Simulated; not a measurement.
# Dy2Au4, PBE: a self-consistent calculation at fixed positions

Program: an electronic-structure code (development build), plane waves with its own PAW datasets. The cell matches entry 1510389 of the Crystallography Open Database, at 1.023 times its volume per atom.

## Input

Lengths are in Å, energies in eV and positions fractional. Keys for the starting density, mixing and convergence are left out.

```yaml
crystal:
  lattice:
    - [0.0, 0.0, 9.00933389]
    - [3.70972572, 0.0, 0.0]
    - [0.0, 3.70972572, 0.0]
  atoms:
    - { symbol: Dy, position: [0.0, 0.0, 0.0], spin: 5.0 }
    - { symbol: Dy, position: [0.5, 0.5, 0.5], spin: -5.0 }
    - { symbol: Au, position: [0.33, 0.0, 0.0] }
    - { symbol: Au, position: [0.83, 0.5, 0.5] }
    - { symbol: Au, position: [0.17, 0.5, 0.5] }
    - { symbol: Au, position: [0.67, 0.0, 0.0] }
kpoints:
  mp_grid: { grid: [2, 5, 5], shift: [0.0, 0.0, 0.0] }
magnetization:
  spin_polarized: true
scf:
  occupations: { method: fermi_dirac }
hamiltonian:
  pseudopotentials: { kind: paw }
  xc: pbe
basis:
  ecutwfc: 420
```

## Result

- Free energy: -73812.9596 eV per cell, -12302.1599 eV per atom (its zero depends on the PAW datasets)
- Energy extrapolated to zero smearing: -73812.7793 eV per cell
- Valence electrons: 116
- k-points at the start of the run: 26 (the crystal's symmetry wasn't imposed)
- Spin: collinear
- Total spin moment of the cell: about 0.0 μB

Electrons near each atom are the smooth valence density's integral over a sphere (radii in Å: Dy 1.40, Au 1.40). The spheres may overlap, only waves up to 11 Å⁻¹ are summed, and the values aren't ionic charges. The spin moments are the program's own, from other spheres that don't overlap.

| Atom | Electrons | Spin moment, μB |
|---|---|---|
| Dy 1 | 17.87 | 4.68 |
| Dy 2 | 17.87 | -4.68 |
| Au 3 | 17.88 | 0.01 |
| Au 4 | 17.88 | -0.01 |
| Au 5 | 17.88 | -0.01 |
| Au 6 | 17.88 | 0.01 |

Long-wave Fourier components of the smooth valence density, as its integral over the cell times exp(-iG·r), in electrons:

| h k l | d, Å | Re | Im |
|---|---|---|---|
| 2 0 0 | 4.505 | -0.99 | 0.00 |
| 1 0 1 | 3.430 | 2.31 | 0.00 |
| 1 0 -1 | 3.430 | 2.31 | 0.00 |
| 1 1 0 | 3.430 | 2.31 | 0.00 |
| 1 -1 0 | 3.430 | 2.32 | 0.00 |
| 0 1 1 | 2.623 | 63.7 | 0.00 |
| 0 1 -1 | 2.623 | 63.7 | 0.00 |
| 3 0 1 | 2.334 | 55.8 | 0.00 |
| 3 0 -1 | 2.334 | 55.8 | 0.00 |
| 3 1 0 | 2.334 | 55.8 | 0.00 |
| 3 -1 0 | 2.334 | 55.8 | 0.00 |
| 2 1 1 | 2.267 | 1.68 | 0.00 |
| 2 1 -1 | 2.267 | 1.68 | 0.00 |
| 2 -1 1 | 2.267 | 1.68 | 0.00 |

This state isn't known to be the ground state. An open f shell has many self-consistent states, and a run often ends in a higher one.
